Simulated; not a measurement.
# Co2B2Sn, PBE +U with spin-orbit coupling: a self-consistent calculation at fixed positions

Program: an electronic-structure code (development build), plane waves with its own PAW datasets. The cell is a crystal's, with a point defect. It was generated, and needn't be a real material.

## Input

Lengths are in Å, energies in eV and positions fractional. Keys for the starting density, mixing and convergence are left out.

```yaml
crystal:
  lattice:
    - [0.014367, 3.615145, -0.023042]
    - [3.552124, 0.014367, -0.106941]
    - [1.929694, 1.846311, -4.865758]
  atoms:
    - { symbol: Co, position: [0.717247, 0.241779, 0.529446], spin: 3, spin_axis: [0.34766, 0.33264, -0.87663] }
    - { symbol: B, position: [0.238021, 0.738664, 0.511842] }
    - { symbol: Sn, position: [0.973866, 0.043599, 0.006068] }
    - { symbol: B, position: [0.306914, 0.319558, 0.287579] }
    - { symbol: Co, position: [0.652314, 0.63468, 0.740411], spin: -3, spin_axis: [0.34766, 0.33264, -0.87663] }
kpoints:
  mp_grid: { grid: [5, 6, 4], shift: [0.0, 0.5, 0.0] }
magnetization:
  noncollinear: true
  spin_orbit: true
scf:
  occupations: { method: fermi_dirac, width: 0.0471 }
hamiltonian:
  pseudopotentials: { kind: paw_fr }
  xc: pbe
  hubbard:
    projectors: all-electron-ortho-atomic
    sites: [{ species: Co, l: d, u_eff: 3.24 }]
basis:
  ecutwfc: 420
```

## Result

- Free energy: -16582.7884 eV per cell, -3316.5577 eV per atom (its zero depends on the PAW datasets)
- Energy extrapolated to zero smearing: -16582.7793 eV per cell
- Valence electrons: 54
- k-points at the start of the run: 120
- Spin: spinor wavefunctions
- Total spin moment of the cell: about (0.8, -2.6, -0.8) μB

Electrons near each atom are the smooth valence density's integral over a sphere (radii in Å: Co 1.39, B 1.15, Sn 1.40). The spheres may overlap, only waves up to 11 Å⁻¹ are summed, and the values aren't ionic charges. The spin moments are the program's own, under a smooth weight round each atom that overlaps its neighbours', so an atom can show some of a neighbour's spin and they needn't add up to the total.

| Atom | Electrons | Spin moment (x, y, z), μB |
|---|---|---|
| Co 1 | 17.41 | 0.45, -1.54, -0.49 |
| B 2 | 2.71 | 0.00, -0.01, 0.00 |
| Sn 3 | 12.20 | 0.00, 0.00, 0.00 |
| B 4 | 2.64 | -0.01, 0.02, 0.01 |
| Co 5 | 17.56 | 0.37, -1.26, -0.38 |

Eigenvalues of the Hubbard occupation matrices (spin and orbital together):

- Co 1 3d: 0.25 0.48 0.64 0.78 0.87 0.91 0.94 0.95 0.96 0.97
- Co 5 3d: 0.50 0.56 0.68 0.74 0.81 0.89 0.91 0.94 0.95 0.95

Long-wave Fourier components of the smooth valence density, as its integral over the cell times exp(-iG·r), in electrons:

| h k l | d, Å | Re | Im |
|---|---|---|---|
| 0 0 1 | 4.794 | -7.35 | 15.3 |
| 1 0 1 | 3.397 | -2.67 | -18.1 |
| 0 1 1 | 3.394 | -0.43 | 0.40 |
| 1 0 0 | 3.369 | -2.03 | 22.3 |
| 0 1 0 | 3.263 | -0.42 | -5.47 |
| 1 1 1 | 2.541 | 6.56 | -3.36 |
| 1 -1 0 | 2.522 | 6.27 | -0.06 |
| 0 1 2 | 2.449 | 12.0 | -18.9 |
| 1 0 2 | 2.409 | 16.3 | 2.98 |
| 0 0 2 | 2.397 | 5.86 | -5.59 |
| 1 0 -1 | 2.380 | 20.6 | -2.37 |
| 0 1 -1 | 2.306 | 12.9 | 14.7 |
| 1 1 2 | 2.295 | 18.8 | 7.57 |
| 1 -1 -1 | 2.264 | 14.0 | -3.40 |

This state isn't known to be the ground state.
